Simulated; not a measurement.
# PbTiO3, HSE06: a self-consistent calculation at fixed positions

Program: an electronic-structure code (development build), plane waves with its own PAW datasets. The cell matches entry 2107523 of the Crystallography Open Database, at 0.982 times its volume per atom.

## Input

Lengths are in Å, energies in eV and positions fractional. Keys for the starting density, mixing and convergence are left out.

```yaml
crystal:
  lattice:
    - [3.88800142, 0.0, 0.0]
    - [0.0, 3.88800142, 0.0]
    - [0.0, 0.0, 4.0993134]
  atoms:
    - { symbol: Pb, position: [0.0, 0.0, 0.0] }
    - { symbol: Ti, position: [0.5, 0.5, 0.5347], spin: 1.0 }
    - { symbol: O, position: [0.5, 0.5, 0.102] }
    - { symbol: O, position: [0.5, 0.0, 0.605] }
    - { symbol: O, position: [0.0, 0.5, 0.605] }
kpoints:
  mp_grid: { grid: [3, 3, 3], shift: [0, 0, 0] }
magnetization:
  spin_polarized: true
scf:
  occupations: { method: fermi_dirac, width: 0.018 }
hamiltonian:
  pseudopotentials: { kind: paw }
  xc: hse06
basis:
  ecutwfc: 420
```

## Result

The hybrid ran on the mesh above. Its free energy and density were then corrected to a 5×5×5 mesh, by adding the change that a PBE run showed between the two meshes.

- Free energy: -16114.8913 eV per cell, -3222.9783 eV per atom (its zero depends on the PAW datasets)
- Valence electrons: 44
- k-points at the start of the run: 6
- Spin: collinear, with every site's spin moment under 0.01 μB

Electrons near each atom are the smooth valence density's integral over a sphere (radii in Å: Pb 1.40, Ti 1.40, O 0.95). The spheres may overlap, only waves up to 11 Å⁻¹ are summed, and the values aren't ionic charges.

| Atom | Electrons |
|---|---|
| Pb 1 | 11.81 |
| Ti 2 | 12.02 |
| O 3 | 5.75 |
| O 4 | 5.76 |
| O 5 | 5.76 |

Long-wave Fourier components of the smooth valence density, as its integral over the cell times exp(-iG·r), in electrons:

| h k l | d, Å | Re | Im |
|---|---|---|---|
| 0 0 1 | 4.099 | -2.99 | 5.09 |
| 0 1 0 | 3.888 | -4.30 | 0.00 |
| 1 0 0 | 3.888 | -4.30 | 0.00 |
| 0 1 1 | 2.821 | 10.1 | 1.13 |
| 0 1 -1 | 2.821 | 10.1 | -1.13 |
| 1 0 1 | 2.821 | 10.1 | 1.13 |
| 1 0 -1 | 2.821 | 10.1 | -1.13 |
| 1 1 0 | 2.749 | 9.11 | 0.00 |
| 1 -1 0 | 2.749 | 9.11 | 0.00 |
| 1 1 1 | 2.283 | 8.51 | -5.43 |
| 1 1 -1 | 2.283 | 8.51 | 5.43 |
| 1 -1 1 | 2.283 | 8.51 | -5.43 |
| 1 -1 -1 | 2.283 | 8.51 | 5.43 |
| 0 0 2 | 2.050 | 11.3 | -11.3 |

This state isn't known to be the ground state. A hybrid can settle in a wrong state on a partly filled d or f shell, so these values are doubtful.
